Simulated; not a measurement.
# Hf4Co4Sn4, PBE +U: a self-consistent calculation at fixed positions

Program: an electronic-structure code (development build), plane waves with its own PAW datasets. The cell is a known structure type with other elements put in, then strained and with its atoms displaced. It was generated, and needn't be a real material.

## Input

Lengths are in Å, energies in eV and positions fractional. Keys for the starting density, mixing and convergence are left out.

```yaml
crystal:
  lattice:
    - [6.659605, 0.002167, -0.028576]
    - [0.001372, 4.277118, -0.009897]
    - [-0.031256, -0.017102, 7.348471]
  atoms:
    - { symbol: Hf, position: [0.039533, 0.2454, 0.697579] }
    - { symbol: Hf, position: [0.515457, 0.761003, 0.175497] }
    - { symbol: Hf, position: [0.504876, 0.315737, 0.756569] }
    - { symbol: Hf, position: [0.012642, 0.713534, 0.295919] }
    - { symbol: Co, position: [0.157241, 0.267065, 0.096933] }
    - { symbol: Co, position: [0.35386, 0.716893, 0.58578] }
    - { symbol: Co, position: [0.674701, 0.213099, 0.419353] }
    - { symbol: Co, position: [0.853443, 0.726173, 0.967301] }
    - { symbol: Sn, position: [0.314338, 0.274464, 0.432748] }
    - { symbol: Sn, position: [0.164141, 0.725332, 0.89234] }
    - { symbol: Sn, position: [0.823945, 0.269662, 0.114781] }
    - { symbol: Sn, position: [0.735631, 0.732047, 0.568752] }
kpoints:
  mp_grid: { grid: [3, 4, 3], shift: [0.0, 0.0, 0.5] }
magnetization:
  spin_polarized: false
scf:
  occupations: { method: fermi_dirac }
  lower_state_search: "off"
hamiltonian:
  pseudopotentials: { kind: paw }
  xc: pbe
  hubbard:
    projectors: all-electron-ortho-atomic
    sites: [{ species: Co, l: d, u: 6.74, j: 0.53 }]
basis:
  ecutwfc: 420
```

## Result

- Free energy: -107466.5536 eV per cell, -8955.5461 eV per atom (its zero depends on the PAW datasets)
- Energy extrapolated to zero smearing: -107466.3963 eV per cell
- Valence electrons: 228
- k-points at the start of the run: 19
- Spin: not polarised

Electrons near each atom are the smooth valence density's integral over a sphere (radii in Å: Hf 1.40, Co 1.39, Sn 1.40). The spheres may overlap, only waves up to 11 Å⁻¹ are summed, and the values aren't ionic charges.

| Atom | Electrons |
|---|---|
| Hf 1 | 24.06 |
| Hf 2 | 23.78 |
| Hf 3 | 24.06 |
| Hf 4 | 24.10 |
| Co 5 | 17.16 |
| Co 6 | 17.36 |
| Co 7 | 17.23 |
| Co 8 | 17.47 |
| Sn 9 | 12.89 |
| Sn 10 | 12.90 |
| Sn 11 | 12.95 |
| Sn 12 | 12.69 |

Eigenvalues of the Hubbard occupation matrices (for one spin):

- Co 5 3d: 0.75 0.82 0.83 0.85 0.89
- Co 6 3d: 0.70 0.81 0.85 0.88 0.89
- Co 7 3d: 0.80 0.81 0.83 0.85 0.86
- Co 8 3d: 0.80 0.81 0.83 0.85 0.87

Long-wave Fourier components of the smooth valence density, as its integral over the cell times exp(-iG·r), in electrons:

| h k l | d, Å | Re | Im |
|---|---|---|---|
| 0 0 1 | 7.348 | -5.38 | -3.55 |
| 1 0 0 | 6.659 | 6.74 | -2.37 |
| 1 0 -1 | 4.956 | 7.68 | 8.44 |
| 1 0 1 | 4.914 | 30.6 | -3.41 |
| 0 1 0 | 4.277 | -20.3 | 1.12 |
| 0 1 -1 | 3.704 | -29.5 | 18.5 |
| 0 1 1 | 3.689 | 25.5 | 4.67 |
| 0 0 2 | 3.674 | -15.4 | -23.7 |
| 1 1 0 | 3.600 | -5.67 | 5.96 |
| 1 -1 0 | 3.598 | 6.05 | 4.68 |
| 2 0 0 | 3.330 | 26.4 | -9.70 |
| 1 1 -1 | 3.244 | -14.0 | -24.0 |
| 1 -1 -1 | 3.232 | 5.41 | -14.5 |
| 1 -1 1 | 3.230 | 11.6 | 15.1 |

This state isn't known to be the ground state.
